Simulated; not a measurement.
# SmBi, PBE0: a self-consistent calculation at fixed positions

Program: an electronic-structure code (development build), plane waves with its own PAW datasets. The cell is a known structure type with other elements put in, at an estimated volume. It was generated, and needn't be a real material.

## Input

Lengths are in Å, energies in eV and positions fractional. Keys for the starting density, mixing and convergence are left out.

```yaml
crystal:
  lattice:
    - [0.0, 3.211415, 3.211415]
    - [3.211415, 0.0, 3.211415]
    - [3.211415, 3.211415, 0.0]
  atoms:
    - { symbol: Sm, position: [0.0, 0.0, 0.0] }
    - { symbol: Bi, position: [0.5, 0.5, 0.5] }
kpoints:
  mp_grid: { grid: [3, 3, 3], shift: [0, 0, 0] }
magnetization:
  spin_polarized: false
scf:
  occupations: { method: fermi_dirac, width: 0.0123 }
hamiltonian:
  pseudopotentials: { kind: paw }
  xc: pbe0
basis:
  ecutwfc: 420
```

## Result

The hybrid ran on the mesh above. Its free energy and density were then corrected to a 5×5×5 mesh, by adding the change that a PBE run showed between the two meshes.

- Free energy: -20638.3035 eV per cell, -10319.1517 eV per atom (its zero depends on the PAW datasets)
- Valence electrons: 31
- Spin: not polarised

Electrons near each atom are the smooth valence density's integral over a sphere (radii in Å: Sm 1.40, Bi 1.40). The spheres may overlap, only waves up to 11 Å⁻¹ are summed, and the values aren't ionic charges.

| Atom | Electrons |
|---|---|
| Sm 1 | 13.71 |
| Bi 2 | 13.04 |

Long-wave Fourier components of the smooth valence density, as its integral over the cell times exp(-iG·r), in electrons:

| h k l | d, Å | Re | Im |
|---|---|---|---|
| 0 0 1 | 3.708 | 0.65 | 0.00 |
| 0 1 0 | 3.708 | 0.65 | 0.00 |
| 1 0 0 | 3.708 | 0.67 | 0.00 |
| 1 1 1 | 3.708 | 0.67 | 0.00 |
| 0 1 1 | 3.211 | 17.8 | 0.00 |
| 1 0 1 | 3.211 | 17.8 | 0.00 |
| 1 1 0 | 3.211 | 17.8 | 0.00 |
| 0 1 -1 | 2.271 | 11.7 | 0.00 |
| 1 0 -1 | 2.271 | 11.7 | 0.00 |
| 1 1 2 | 2.271 | 11.7 | 0.00 |
| 1 2 1 | 2.271 | 11.7 | 0.00 |
| 1 -1 0 | 2.271 | 11.7 | 0.00 |
| 2 1 1 | 2.271 | 11.7 | 0.00 |
| 1 1 -1 | 1.937 | 0.89 | 0.00 |

A later search on this cell and these settings reached a lower state, so the state above isn't the ground state.
